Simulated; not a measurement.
# KIn3Fe2S8, PBE: a self-consistent calculation at fixed positions

Program: an electronic-structure code (development build), plane waves with its own PAW datasets. The cell is a known structure type with other elements put in, at an estimated volume. It was generated, and needn't be a real material.

## Input

Lengths are in Å, energies in eV and positions fractional. Keys for the starting density, mixing and convergence are left out.

```yaml
crystal:
  lattice:
    - [3.85329858, 6.67410853, 0.0]
    - [-3.85329858, 6.67410853, 0.0]
    - [0.0, 0.0, 6.20614379]
  symmetry: { detect: false, time_reversal: true }
  atoms:
    - { symbol: K, position: [0.0, 0.0, 0.5] }
    - { symbol: In, position: [0.5, 0.5, 0.0] }
    - { symbol: In, position: [0.0, 0.5, 0.0] }
    - { symbol: In, position: [0.5, 0.0, 0.0] }
    - { symbol: Fe, position: [0.66667, 0.66666, 0.5976], spin: 4.0 }
    - { symbol: Fe, position: [0.33333, 0.33334, 0.4024], spin: 4.0 }
    - { symbol: S, position: [0.66667, 0.66666, 0.2346] }
    - { symbol: S, position: [0.33333, 0.33334, 0.7654] }
    - { symbol: S, position: [0.82064, 0.35872, 0.7614] }
    - { symbol: S, position: [0.82064, 0.82064, 0.7614] }
    - { symbol: S, position: [0.35872, 0.82064, 0.7614] }
    - { symbol: S, position: [0.17936, 0.64128, 0.2386] }
    - { symbol: S, position: [0.64128, 0.17936, 0.2386] }
    - { symbol: S, position: [0.17936, 0.17936, 0.2386] }
kpoints:
  mp_grid: { grid: [3, 3, 3], shift: [0.0, 0.0, 0.5] }
magnetization:
  spin_polarized: true
scf:
  occupations: { method: fermi_dirac }
  lower_state_search: standard
hamiltonian:
  pseudopotentials: { kind: paw }
  xc: pbe
basis:
  ecutwfc: 420
```

## Result

- Free energy: -34515.6960 eV per cell, -2465.4069 eV per atom (its zero depends on the PAW datasets)
- Energy extrapolated to zero smearing: -34515.6655 eV per cell
- Valence electrons: 128
- k-points at the start of the run: 14
- Spin: collinear
- Total spin moment of the cell: about 0.0 μB

Electrons near each atom are the smooth valence density's integral over a sphere (radii in Å: K 1.40, In 1.40, Fe 1.40, S 1.32). The spheres may overlap, only waves up to 11 Å⁻¹ are summed, and the values aren't ionic charges. The spin moments are the program's own, from other spheres that don't overlap.

| Atom | Electrons | Spin moment, μB |
|---|---|---|
| K 1 | 7.96 | 0.00 |
| In 2 | 11.43 | 0.00 |
| In 3 | 11.43 | 0.00 |
| In 4 | 11.43 | 0.00 |
| Fe 5 | 15.57 | 3.34 |
| Fe 6 | 15.57 | -3.34 |
| S 7 | 5.39 | 0.08 |
| S 8 | 5.39 | -0.08 |
| S 9 | 5.36 | 0.13 |
| S 10 | 5.36 | 0.13 |
| S 11 | 5.36 | 0.13 |
| S 12 | 5.36 | -0.13 |
| S 13 | 5.36 | -0.13 |
| S 14 | 5.36 | -0.13 |

Long-wave Fourier components of the smooth valence density, as its integral over the cell times exp(-iG·r), in electrons:

| h k l | d, Å | Re | Im |
|---|---|---|---|
| 0 1 0 | 6.674 | -21.0 | 0.00 |
| 1 0 0 | 6.674 | -21.0 | 0.00 |
| 1 1 0 | 6.674 | -21.0 | 0.00 |
| 0 0 1 | 6.206 | 5.07 | 0.00 |
| 0 1 1 | 4.545 | -20.7 | 0.00 |
| 0 1 -1 | 4.545 | 9.04 | 0.00 |
| 1 0 1 | 4.545 | -20.7 | 0.00 |
| 1 0 -1 | 4.545 | 9.04 | 0.00 |
| 1 1 1 | 4.545 | 9.04 | 0.00 |
| 1 1 -1 | 4.545 | -20.7 | 0.00 |
| 1 -1 0 | 3.853 | 22.9 | 0.00 |
| 1 2 0 | 3.853 | 22.9 | 0.00 |
| 2 1 0 | 3.853 | 22.9 | 0.00 |
| 0 2 0 | 3.337 | 5.85 | 0.00 |

This state isn't known to be the ground state.
